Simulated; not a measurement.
# O6Cl2Co2Sr4, r2SCAN: a self-consistent calculation at fixed positions

Program: an electronic-structure code (development build), plane waves with its own PAW datasets. The cell is disordered. It was generated, and needn't be a real material.

## Input

Lengths are in Å, energies in eV and positions fractional. Keys for the starting density, mixing and convergence are left out.

```yaml
crystal:
  lattice:
    - [6.625865, 0.972844, 0.885269]
    - [-0.30288, 5.954181, -0.09383]
    - [0.453823, -0.261274, 5.479398]
  atoms:
    - { symbol: O, position: [0.261812, 0.61341, 0.699595] }
    - { symbol: O, position: [0.992442, 0.723066, 0.664673] }
    - { symbol: O, position: [0.99432, 0.637523, 0.359158] }
    - { symbol: O, position: [0.043877, 0.502213, 0.837561] }
    - { symbol: Cl, position: [0.739193, 0.096097, 0.155503] }
    - { symbol: Cl, position: [0.397854, 0.341586, 0.802182] }
    - { symbol: Co, position: [0.282221, 0.619139, 0.121947] }
    - { symbol: Co, position: [0.613428, 0.676665, 0.874444] }
    - { symbol: Sr, position: [0.194759, 0.272055, 0.430425] }
    - { symbol: Sr, position: [0.137531, 0.002326, 0.921164] }
    - { symbol: O, position: [0.863695, 0.489634, 0.642551] }
    - { symbol: O, position: [0.867479, 0.331908, 0.973818] }
    - { symbol: Sr, position: [0.752446, 0.068465, 0.644031] }
    - { symbol: Sr, position: [0.61479, 0.52876, 0.363758] }
kpoints:
  mp_grid: { grid: [3, 3, 4], shift: [0.0, 0.0, 0.5] }
magnetization:
  spin_polarized: false
scf:
  occupations: { method: fermi_dirac }
  lower_state_search: "off"
hamiltonian:
  pseudopotentials: { kind: paw }
  xc: r2scan
basis:
  ecutwfc: 500
```

## Result

- Free energy: -30043.6389 eV per cell, -2145.9742 eV per atom (its zero depends on the PAW datasets)
- Energy extrapolated to zero smearing: -30043.4330 eV per cell
- Valence electrons: 124
- k-points at the start of the run: 18
- Spin: not polarised

Electrons near each atom are the smooth valence density's integral over a sphere (radii in Å: O 0.95, Cl 1.28, Co 1.39, Sr 1.40). The spheres may overlap, only waves up to 11 Å⁻¹ are summed, and the values aren't ionic charges.

| Atom | Electrons |
|---|---|
| O 1 | 5.62 |
| O 2 | 5.55 |
| O 3 | 5.51 |
| O 4 | 5.53 |
| Cl 5 | 6.47 |
| Cl 6 | 6.55 |
| Co 7 | 16.65 |
| Co 8 | 16.44 |
| Sr 9 | 8.19 |
| Sr 10 | 8.20 |
| O 11 | 5.62 |
| O 12 | 5.63 |
| Sr 13 | 8.22 |
| Sr 14 | 8.19 |

Long-wave Fourier components of the smooth valence density, as its integral over the cell times exp(-iG·r), in electrons:

| h k l | d, Å | Re | Im |
|---|---|---|---|
| 1 0 0 | 6.574 | 5.32 | -1.22 |
| 0 1 0 | 5.914 | -33.3 | 15.1 |
| 0 0 1 | 5.367 | 14.1 | 16.9 |
| 1 0 1 | 4.671 | -17.9 | -2.48 |
| 1 1 0 | 4.654 | 8.25 | 3.04 |
| 1 -1 0 | 4.178 | -0.68 | 14.8 |
| 0 1 -1 | 4.162 | 1.91 | 10.3 |
| 0 1 1 | 3.811 | -5.83 | 8.06 |
| 1 0 -1 | 3.783 | 1.03 | -7.67 |
| 1 1 1 | 3.666 | 19.9 | -20.5 |
| 1 -1 1 | 3.665 | 3.00 | 19.8 |
| 1 1 -1 | 3.384 | 6.45 | -0.41 |
| 2 0 0 | 3.287 | -14.8 | -9.47 |
| 2 0 1 | 3.112 | -1.90 | 6.26 |

This state isn't known to be the ground state.
